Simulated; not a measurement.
# Ni2AgSe6, r2SCAN: a self-consistent calculation at fixed positions

Program: an electronic-structure code (development build), plane waves with its own PAW datasets. The cell is a known structure type with other elements put in, at an estimated volume. It was generated, and needn't be a real material.

## Input

Lengths are in Å, energies in eV and positions fractional. Keys for the starting density, mixing and convergence are left out.

```yaml
crystal:
  lattice:
    - [0.0, 5.179281, 0.0]
    - [3.767301, 0.0, 0.0]
    - [1.88365, 2.58964, -10.095698]
  atoms:
    - { symbol: Ni, position: [0.32106, 0.82106, 0.35788] }
    - { symbol: Ni, position: [0.67894, 0.17894, 0.64212] }
    - { symbol: Ag, position: [0.0, 0.0, 0.0] }
    - { symbol: Se, position: [0.22596, 0.22596, 0.54808] }
    - { symbol: Se, position: [0.77404, 0.77404, 0.45192] }
    - { symbol: Se, position: [0.63949, 0.39599, 0.20802] }
    - { symbol: Se, position: [0.15249, 0.39599, 0.20802] }
    - { symbol: Se, position: [0.36051, 0.60401, 0.79198] }
    - { symbol: Se, position: [0.84751, 0.60401, 0.79198] }
kpoints:
  mp_grid: { grid: [4, 5, 2], shift: [0.0, 0.0, 0.5] }
magnetization:
  spin_polarized: false
scf:
  occupations: { method: fermi_dirac }
  lower_state_search: "off"
hamiltonian:
  pseudopotentials: { kind: paw }
  xc: r2scan
total_charge: 2
basis:
  ecutwfc: 500
```

## Result

- Free energy: -52179.2298 eV per cell, -5797.6922 eV per atom (its zero depends on the PAW datasets)
- Energy extrapolated to zero smearing: -52179.1310 eV per cell
- Valence electrons: 149
- k-points at the start of the run: 20
- Spin: not polarised

Electrons near each atom are the smooth valence density's integral over a sphere (radii in Å: Ni 1.38, Ag 1.40, Se 1.40). The spheres may overlap, only waves up to 11 Å⁻¹ are summed, and the values aren't ionic charges.

| Atom | Electrons |
|---|---|
| Ni 1 | 17.10 |
| Ni 2 | 17.10 |
| Ag 3 | 17.68 |
| Se 4 | 14.54 |
| Se 5 | 14.54 |
| Se 6 | 14.70 |
| Se 7 | 14.70 |
| Se 8 | 14.70 |
| Se 9 | 14.70 |

Long-wave Fourier components of the smooth valence density, as its integral over the cell times exp(-iG·r), in electrons:

| h k l | d, Å | Re | Im |
|---|---|---|---|
| 0 0 1 | 10.096 | -16.9 | 0.00 |
| 0 0 2 | 5.048 | -15.3 | 0.00 |
| 1 0 0 | 5.017 | 4.57 | 0.00 |
| 1 0 1 | 5.017 | 4.57 | 0.00 |
| 1 0 2 | 4.105 | 34.2 | 0.00 |
| 1 0 -1 | 4.105 | 34.2 | 0.00 |
| 0 1 1 | 3.703 | -7.82 | 0.00 |
| 0 1 0 | 3.703 | -7.82 | 0.00 |
| 0 0 3 | 3.365 | -7.96 | 0.00 |
| 0 1 2 | 3.287 | -6.65 | 0.00 |
| 0 1 -1 | 3.287 | -6.65 | 0.00 |
| 1 0 3 | 3.185 | 8.29 | 0.00 |
| 1 0 -2 | 3.185 | 8.29 | 0.00 |
| 1 1 1 | 3.047 | 9.06 | 0.00 |

This state isn't known to be the ground state.
